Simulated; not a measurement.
# Dy2Si2Sb2, PBE: a self-consistent calculation at fixed positions

Program: an electronic-structure code (development build), plane waves with its own PAW datasets. The cell is a known structure type with other elements put in, then strained and with its atoms displaced. It was generated, and needn't be a real material.

## Input

Lengths are in Å, energies in eV and positions fractional. Keys for the starting density, mixing and convergence are left out.

```yaml
crystal:
  lattice:
    - [2.239413, 3.877162, 0.000909]
    - [-2.237498, 3.876056, 0.000426]
    - [0.00081, 0.001292, 7.491415]
  atoms:
    - { symbol: Dy, position: [0.9553, 0.050406, 0.985135] }
    - { symbol: Dy, position: [0.993645, 0.030049, 0.496603] }
    - { symbol: Si, position: [0.280566, 0.388705, 0.293365] }
    - { symbol: Si, position: [0.328406, 0.261237, 0.6994] }
    - { symbol: Sb, position: [0.65181, 0.65692, 0.227328] }
    - { symbol: Sb, position: [0.693033, 0.638149, 0.782915] }
kpoints:
  mp_grid: { grid: [5, 5, 3], shift: [0.0, 0.0, 0.5] }
magnetization:
  spin_polarized: false
scf:
  occupations: { method: fermi_dirac }
  lower_state_search: "off"
hamiltonian:
  pseudopotentials: { kind: paw }
  xc: pbe
basis:
  ecutwfc: 420
```

## Result

- Free energy: -35445.0886 eV per cell, -5907.5148 eV per atom (its zero depends on the PAW datasets)
- Energy extrapolated to zero smearing: -35444.4034 eV per cell
- Valence electrons: 78
- k-points at the start of the run: 38
- Spin: not polarised

Electrons near each atom are the smooth valence density's integral over a sphere (radii in Å: Dy 1.40, Si 1.40, Sb 1.40). The spheres may overlap, only waves up to 11 Å⁻¹ are summed, and the values aren't ionic charges.

| Atom | Electrons |
|---|---|
| Dy 1 | 18.06 |
| Dy 2 | 18.06 |
| Si 3 | 3.40 |
| Si 4 | 3.45 |
| Sb 5 | 13.36 |
| Sb 6 | 13.40 |

Long-wave Fourier components of the smooth valence density, as its integral over the cell times exp(-iG·r), in electrons:

| h k l | d, Å | Re | Im |
|---|---|---|---|
| 0 0 1 | 7.491 | 2.71 | 1.13 |
| 1 0 0 | 3.878 | 17.9 | 19.9 |
| 1 1 0 | 3.877 | 17.9 | -19.4 |
| 0 1 0 | 3.876 | 14.3 | 6.43 |
| 0 0 2 | 3.746 | 6.34 | 4.48 |
| 1 0 1 | 3.444 | -3.43 | 9.97 |
| 1 1 1 | 3.443 | -0.93 | -2.80 |
| 1 0 -1 | 3.443 | -0.21 | 4.35 |
| 0 1 -1 | 3.443 | -3.97 | 0.55 |
| 0 1 1 | 3.443 | -0.62 | 2.87 |
| 1 1 -1 | 3.442 | -0.66 | -1.34 |
| 1 0 2 | 2.695 | 28.3 | -5.56 |
| 1 1 2 | 2.694 | 30.9 | 12.8 |
| 1 0 -2 | 2.694 | 31.9 | -11.4 |

This state isn't known to be the ground state.
